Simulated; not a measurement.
# Pt4Ho2, r2SCAN +U: a self-consistent calculation at fixed positions

Program: an electronic-structure code (development build), plane waves with its own PAW datasets. The cell matches entry 1537883 of the Crystallography Open Database, at 1.013 times its volume per atom.

## Input

Lengths are in Å, energies in eV and positions fractional. Keys for the starting density, mixing and convergence are left out.

```yaml
crystal:
  lattice:
    - [0.0, 3.80936474, 3.80936474]
    - [3.80936474, 0.0, 3.80936474]
    - [3.80936474, 3.80936474, 0.0]
  atoms:
    - { symbol: Pt, position: [0.625, 0.625, 0.625], spin: 0.0 }
    - { symbol: Pt, position: [0.125, 0.625, 0.625], spin: 0.0 }
    - { symbol: Pt, position: [0.625, 0.625, 0.125], spin: 0.0 }
    - { symbol: Pt, position: [0.625, 0.125, 0.625], spin: 0.0 }
    - { symbol: Ho, position: [0.0, 0.0, 0.0], spin: 4.0 }
    - { symbol: Ho, position: [0.25, 0.25, 0.25], spin: 4.0 }
kpoints:
  mp_grid: { grid: [4, 4, 4], shift: [0.0, 0.0, 0.0] }
magnetization:
  spin_polarized: true
scf:
  occupations: { method: fermi_dirac }
hamiltonian:
  pseudopotentials: { kind: paw }
  xc: r2scan
  hubbard:
    projectors: all-electron-ortho-atomic
    sites: [{ species: Ho, l: f, u: 3.51, j: 0.87 }]
basis:
  ecutwfc: 500
```

## Result

- Free energy: -72820.4489 eV per cell, -12136.7415 eV per atom (its zero depends on the PAW datasets)
- Energy extrapolated to zero smearing: -72820.4032 eV per cell
- Valence electrons: 114
- k-points at the start of the run: 36 (the crystal's symmetry wasn't imposed)
- Spin: collinear
- Total spin moment of the cell: about 8.4 μB

Electrons near each atom are the smooth valence density's integral over a sphere (radii in Å: Pt 1.40, Ho 1.40). The spheres may overlap, only waves up to 11 Å⁻¹ are summed, and the values aren't ionic charges. The spin moments are the program's own, from other spheres that don't overlap.

| Atom | Electrons | Spin moment, μB |
|---|---|---|
| Pt 1 | 17.20 | -0.03 |
| Pt 2 | 17.20 | -0.03 |
| Pt 3 | 17.20 | -0.03 |
| Pt 4 | 17.20 | -0.03 |
| Ho 5 | 18.76 | 4.11 |
| Ho 6 | 18.76 | 4.11 |

Long-wave Fourier components of the smooth valence density, as its integral over the cell times exp(-iG·r), in electrons:

| h k l | d, Å | Re | Im |
|---|---|---|---|
| 0 0 1 | 4.399 | -3.50 | 3.50 |
| 0 1 0 | 4.399 | -3.50 | 3.50 |
| 1 0 0 | 4.399 | -3.50 | 3.50 |
| 1 1 1 | 4.399 | -3.50 | -3.50 |
| 0 1 -1 | 2.694 | 24.5 | 0.00 |
| 1 0 -1 | 2.694 | 24.5 | 0.00 |
| 1 1 2 | 2.694 | 24.5 | 0.00 |
| 1 2 1 | 2.694 | 24.5 | 0.00 |
| 1 -1 0 | 2.694 | 24.5 | 0.00 |
| 2 1 1 | 2.694 | 24.5 | 0.00 |
| 0 1 2 | 2.297 | 22.0 | 22.0 |
| 0 2 1 | 2.297 | 22.0 | 22.0 |
| 1 0 2 | 2.297 | 22.0 | 22.0 |
| 1 1 -1 | 2.297 | 22.0 | -22.0 |

This state isn't known to be the ground state. An open f shell has many self-consistent states, and a run often ends in a higher one.
